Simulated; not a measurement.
# Er2, ωPBEh: a self-consistent calculation at fixed positions

Program: an electronic-structure code (development build), plane waves with its own PAW datasets. The cell matches entry 9010995 of the Crystallography Open Database, at 1.039 times its volume per atom.

## Input

Lengths are in Å, energies in eV and positions fractional. Keys for the starting density, mixing and convergence are left out.

```yaml
crystal:
  lattice:
    - [1.80224, 3.12157, 0.0]
    - [-1.80224, 3.12157, 0.0]
    - [0.0, 0.0, 5.659118]
  atoms:
    - { symbol: Er, position: [0.33333, 0.33334, 0.25] }
    - { symbol: Er, position: [0.66666, 0.66667, 0.75] }
kpoints:
  mp_grid: { grid: [4, 4, 2], shift: [0, 0, 0] }
magnetization:
  spin_polarized: false
scf:
  occupations: { method: cold, width: 0.0421 }
hamiltonian:
  pseudopotentials: { kind: paw }
  xc: wpbeh
basis:
  ecutwfc: 420
```

## Result

The hybrid ran on the mesh above. Its free energy and density were then corrected to a 6×6×3 mesh, by adding the change that a PBE run showed between the two meshes.

- Free energy: -24151.7246 eV per cell, -12075.8623 eV per atom (its zero depends on the PAW datasets)
- Valence electrons: 44
- Spin: not polarised

Electrons near each atom are the smooth valence density's integral over a sphere (radii in Å: Er 1.40). The spheres may overlap, only waves up to 11 Å⁻¹ are summed, and the values aren't ionic charges.

| Atom | Electrons |
|---|---|
| Er 1 | 20.08 |
| Er 2 | 20.08 |

Long-wave Fourier components of the smooth valence density, as its integral over the cell times exp(-iG·r), in electrons:

| h k l | d, Å | Re | Im |
|---|---|---|---|
| 0 1 0 | 3.122 | -14.9 | 0.00 |
| 1 1 0 | 3.122 | -14.9 | 0.00 |
| 1 0 0 | 3.122 | -14.9 | 0.00 |
| 0 0 2 | 2.830 | -28.1 | 0.00 |
| 0 1 1 | 2.733 | -23.8 | 0.00 |
| 0 1 -1 | 2.733 | 23.8 | 0.00 |
| 1 1 1 | 2.733 | 23.8 | 0.00 |
| 1 1 -1 | 2.733 | -23.8 | 0.00 |
| 1 0 1 | 2.733 | -23.8 | 0.00 |
| 1 0 -1 | 2.733 | 23.8 | 0.00 |
| 0 1 2 | 2.096 | 11.0 | 0.00 |
| 0 1 -2 | 2.096 | 11.0 | 0.00 |
| 1 0 2 | 2.096 | 11.0 | 0.00 |
| 1 0 -2 | 2.096 | 11.0 | 0.00 |

A later search on this cell and these settings reached a lower state, so the state above isn't the ground state.
